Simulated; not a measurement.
# CdMn3Cl, r2SCAN: a self-consistent calculation at fixed positions

Program: an electronic-structure code (development build), plane waves with its own PAW datasets. The cell is a known structure type with other elements put in, at an estimated volume. It was generated, and needn't be a real material.

## Input

Lengths are in Å, energies in eV and positions fractional. Keys for the starting density, mixing and convergence are left out.

```yaml
crystal:
  lattice:
    - [4.49794714, 0.0, 0.0]
    - [0.0, 4.49794714, 0.0]
    - [0.0, 0.0, 4.49794714]
  atoms:
    - { symbol: Cd, position: [0.0, 0.0, 0.0] }
    - { symbol: Mn, position: [0.0, 0.5, 0.5] }
    - { symbol: Mn, position: [0.5, 0.0, 0.5] }
    - { symbol: Mn, position: [0.5, 0.5, 0.0] }
    - { symbol: Cl, position: [0.5, 0.5, 0.5] }
kpoints:
  mp_grid: { grid: [4, 4, 4], shift: [0.0, 0.0, 0.0] }
magnetization:
  spin_polarized: false
scf:
  occupations: { method: fermi_dirac }
  lower_state_search: "off"
hamiltonian:
  pseudopotentials: { kind: paw }
  xc: r2scan
basis:
  ecutwfc: 500
```

## Result

- Free energy: -21055.9318 eV per cell, -4211.1864 eV per atom (its zero depends on the PAW datasets)
- Energy extrapolated to zero smearing: -21055.7218 eV per cell
- Valence electrons: 72
- k-points at the start of the run: 10
- Spin: not polarised

Electrons near each atom are the smooth valence density's integral over a sphere (radii in Å: Cd 1.40, Mn 1.40, Cl 1.28). The spheres may overlap, only waves up to 11 Å⁻¹ are summed, and the values aren't ionic charges.

| Atom | Electrons |
|---|---|
| Cd 1 | 18.61 |
| Mn 2 | 14.34 |
| Mn 3 | 14.34 |
| Mn 4 | 14.34 |
| Cl 5 | 6.77 |

Long-wave Fourier components of the smooth valence density, as its integral over the cell times exp(-iG·r), in electrons:

| h k l | d, Å | Re | Im |
|---|---|---|---|
| 0 0 1 | 4.498 | -0.96 | 0.00 |
| 0 1 0 | 4.498 | -0.96 | 0.00 |
| 1 0 0 | 4.498 | -0.96 | 0.00 |
| 0 1 1 | 3.180 | 6.80 | 0.00 |
| 0 1 -1 | 3.180 | 6.80 | 0.00 |
| 1 0 1 | 3.180 | 6.80 | 0.00 |
| 1 0 -1 | 3.180 | 6.80 | 0.00 |
| 1 1 0 | 3.180 | 6.80 | 0.00 |
| 1 -1 0 | 3.180 | 6.80 | 0.00 |
| 1 1 1 | 2.597 | 37.6 | 0.00 |
| 1 1 -1 | 2.597 | 37.6 | 0.00 |
| 1 -1 1 | 2.597 | 37.6 | 0.00 |
| 1 -1 -1 | 2.597 | 37.6 | 0.00 |
| 0 0 2 | 2.249 | 37.8 | 0.00 |

This state isn't known to be the ground state.
